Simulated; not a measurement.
# Rb4Hg2Cd2, a composed functional: a self-consistent calculation at fixed positions

Program: an electronic-structure code (development build), plane waves with its own PAW datasets. The cell is a known structure type with other elements put in, at an estimated volume. It was generated, and needn't be a real material.

## Input

Lengths are in Å, energies in eV and positions fractional. Keys for the starting density, mixing and convergence are left out.

```yaml
crystal:
  lattice:
    - [-6.685086, 0.0, 0.0]
    - [0.0, -4.452238, 5.670108]
    - [0.0, 4.452238, 5.670108]
  atoms:
    - { symbol: Rb, position: [0.75, 0.3213, 0.0147] }
    - { symbol: Rb, position: [0.25, 0.0147, 0.3213] }
    - { symbol: Rb, position: [0.75, 0.9547, 0.6869] }
    - { symbol: Rb, position: [0.25, 0.6869, 0.9547] }
    - { symbol: Hg, position: [0.75, 0.7719, 0.2281] }
    - { symbol: Hg, position: [0.25, 0.2281, 0.7719] }
    - { symbol: Cd, position: [0.0, 0.4907, 0.4907] }
    - { symbol: Cd, position: [0.5, 0.4907, 0.4907] }
kpoints:
  mp_grid: { grid: [3, 3, 3], shift: [0.5, 0.0, 0.0] }
magnetization:
  spin_polarized: false
scf:
  occupations: { method: fermi_dirac }
  lower_state_search: "off"
hamiltonian:
  pseudopotentials: { kind: paw }
  xc: { exchange: pbe, correlation: lyp }
basis:
  ecutwfc: 420
```

## Result

- Free energy: -57169.6066 eV per cell, -7146.2008 eV per atom (its zero depends on the PAW datasets)
- Energy extrapolated to zero smearing: -57169.4996 eV per cell
- Valence electrons: 116
- k-points at the start of the run: 8
- Spin: not polarised

Electrons near each atom are the smooth valence density's integral over a sphere (radii in Å: Rb 1.40, Hg 1.40, Cd 1.40). The spheres may overlap, only waves up to 11 Å⁻¹ are summed, and the values aren't ionic charges.

| Atom | Electrons |
|---|---|
| Rb 1 | 7.44 |
| Rb 2 | 7.44 |
| Rb 3 | 7.44 |
| Rb 4 | 7.44 |
| Hg 5 | 18.56 |
| Hg 6 | 18.56 |
| Cd 7 | 18.68 |
| Cd 8 | 18.68 |

Long-wave Fourier components of the smooth valence density, as its integral over the cell times exp(-iG·r), in electrons:

| h k l | d, Å | Re | Im |
|---|---|---|---|
| 0 0 1 | 7.003 | -23.3 | -0.60 |
| 0 1 0 | 7.003 | -23.3 | -0.60 |
| 0 1 1 | 5.670 | 54.3 | 3.00 |
| 1 0 1 | 4.836 | 23.6 | 0.53 |
| 1 0 -1 | 4.836 | -23.6 | 0.53 |
| 1 1 0 | 4.836 | -23.6 | -0.53 |
| 1 -1 0 | 4.836 | 23.6 | -0.53 |
| 0 1 -1 | 4.452 | -3.30 | 0.00 |
| 1 1 -1 | 3.706 | 12.1 | 0.00 |
| 1 -1 1 | 3.706 | -12.1 | 0.00 |
| 0 0 2 | 3.502 | 4.85 | 5.53 |
| 0 2 0 | 3.502 | 4.85 | 5.53 |
| 0 1 2 | 3.479 | -36.9 | -6.49 |
| 0 2 1 | 3.479 | -36.9 | -6.49 |

This state isn't known to be the ground state.
